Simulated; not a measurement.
# TiSe, HSE06: a self-consistent calculation at fixed positions

Program: an electronic-structure code (development build), plane waves with its own PAW datasets. The cell is a known structure type with other elements put in, at an estimated volume. It was generated, and needn't be a real material.

## Input

Lengths are in Å, energies in eV and positions fractional. Keys for the starting density, mixing and convergence are left out.

```yaml
crystal:
  lattice:
    - [0.0, 2.753161, 2.753161]
    - [2.753161, 0.0, 2.753161]
    - [2.753161, 2.753161, 0.0]
  atoms:
    - { symbol: Ti, position: [0.0, 0.0, 0.0], spin: 1.0 }
    - { symbol: Se, position: [0.5, 0.5, 0.5] }
kpoints:
  mp_grid: { grid: [6, 6, 6], shift: [0, 0, 0] }
magnetization:
  spin_polarized: true
scf:
  occupations: { method: fermi_dirac }
hamiltonian:
  pseudopotentials: { kind: paw }
  xc: hse06
basis:
  ecutwfc: 420
```

## Result

- Free energy: -7971.8905 eV per cell, -3985.9452 eV per atom (its zero depends on the PAW datasets)
- Energy extrapolated to zero smearing: -7971.8891 eV per cell
- Valence electrons: 28
- k-points at the start of the run: 16
- Spin: collinear
- Total spin moment of the cell: about 2.0 μB

Electrons near each atom are the smooth valence density's integral over a sphere (radii in Å: Ti 1.40, Se 1.40). The spheres may overlap, only waves up to 11 Å⁻¹ are summed, and the values aren't ionic charges. The spin moments are the program's own, from other spheres that don't overlap.

| Atom | Electrons | Spin moment, μB |
|---|---|---|
| Ti 1 | 10.64 | 1.62 |
| Se 2 | 15.24 | 0.01 |

Long-wave Fourier components of the smooth valence density, as the integral over the cell of the density times exp(-iG·r), in electrons:

| h k l | d, Å | Re | Im |
|---|---|---|---|
| 0 0 1 | 3.179 | -3.72 | 0.00 |
| 0 1 0 | 3.179 | -3.72 | 0.00 |
| 1 0 0 | 3.179 | -3.67 | 0.00 |
| 1 1 1 | 3.179 | -3.72 | 0.00 |
| 0 1 1 | 2.753 | 17.1 | 0.00 |
| 1 0 1 | 2.753 | 17.1 | 0.00 |
| 1 1 0 | 2.753 | 17.1 | 0.00 |
| 0 1 -1 | 1.947 | 12.2 | 0.00 |
| 1 0 -1 | 1.947 | 12.4 | 0.00 |
| 1 1 2 | 1.947 | 12.2 | 0.00 |
| 1 2 1 | 1.947 | 12.2 | 0.00 |
| 1 -1 0 | 1.947 | 12.4 | 0.00 |
| 2 1 1 | 1.947 | 12.4 | 0.00 |
| 0 1 2 | 1.660 | -2.54 | 0.00 |

This state isn't known to be the ground state.
